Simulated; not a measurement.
# Ga2Pd2, a composed functional: a self-consistent calculation at fixed positions

Program: an electronic-structure code (development build), plane waves with its own PAW datasets. The cell is a known structure type with other elements put in, at an estimated volume. It was generated, and needn't be a real material.

## Input

Lengths are in Å, energies in eV and positions fractional. Keys for the starting density, mixing and convergence are left out.

```yaml
crystal:
  lattice:
    - [3.77270102, 0.0, 0.0]
    - [0.0, 3.77270102, 0.0]
    - [0.0, 0.0, 4.76621723]
  atoms:
    - { symbol: Ga, position: [0.0, 0.0, 0.0] }
    - { symbol: Ga, position: [0.5, 0.5, 0.0] }
    - { symbol: Pd, position: [0.0, 0.5, 0.233] }
    - { symbol: Pd, position: [0.5, 0.0, 0.767] }
kpoints:
  mp_grid: { grid: [5, 5, 4], shift: [0.0, 0.0, 0.0] }
magnetization:
  spin_polarized: false
scf:
  occupations: { method: cold, width: 0.1728 }
  lower_state_search: "off"
hamiltonian:
  pseudopotentials: { kind: paw }
  xc:
    exchange: { pbe: { weight: 1.0, kappa: 0.981, mu: 0.1234 } }
    correlation: pbesol
basis:
  ecutwfc: 420
```

## Result

- Free energy: -21299.4248 eV per cell, -5324.8562 eV per atom (its zero depends on the PAW datasets)
- Energy extrapolated to zero smearing: -21299.4209 eV per cell
- Valence electrons: 62
- k-points at the start of the run: 18
- Spin: not polarised

Electrons near each atom are the smooth valence density's integral over a sphere (radii in Å: Ga 1.40, Pd 1.40). The spheres may overlap, only waves up to 11 Å⁻¹ are summed, and the values aren't ionic charges.

| Atom | Electrons |
|---|---|
| Ga 1 | 13.48 |
| Ga 2 | 13.48 |
| Pd 3 | 17.93 |
| Pd 4 | 17.93 |

Long-wave Fourier components of the smooth valence density, as the integral over the cell of the density times exp(-iG·r), in electrons:

| h k l | d, Å | Re | Im |
|---|---|---|---|
| 0 0 1 | 4.766 | 25.3 | 0.00 |
| 0 1 1 | 2.958 | 0.00 | 22.9 |
| 0 1 -1 | 2.958 | 0.00 | -22.9 |
| 1 0 1 | 2.958 | 0.00 | -22.9 |
| 1 0 -1 | 2.958 | 0.00 | 22.9 |
| 1 1 0 | 2.668 | -4.10 | 0.00 |
| 1 -1 0 | 2.668 | -4.10 | 0.00 |
| 0 0 2 | 2.383 | -2.33 | 0.00 |
| 1 1 1 | 2.328 | 13.4 | 0.00 |
| 1 1 -1 | 2.328 | 13.4 | 0.00 |
| 1 -1 1 | 2.328 | 13.4 | 0.00 |
| 1 -1 -1 | 2.328 | 13.4 | 0.00 |
| 0 1 2 | 2.015 | 0.00 | 3.46 |
| 0 1 -2 | 2.015 | 0.00 | -3.46 |

This state isn't known to be the ground state.
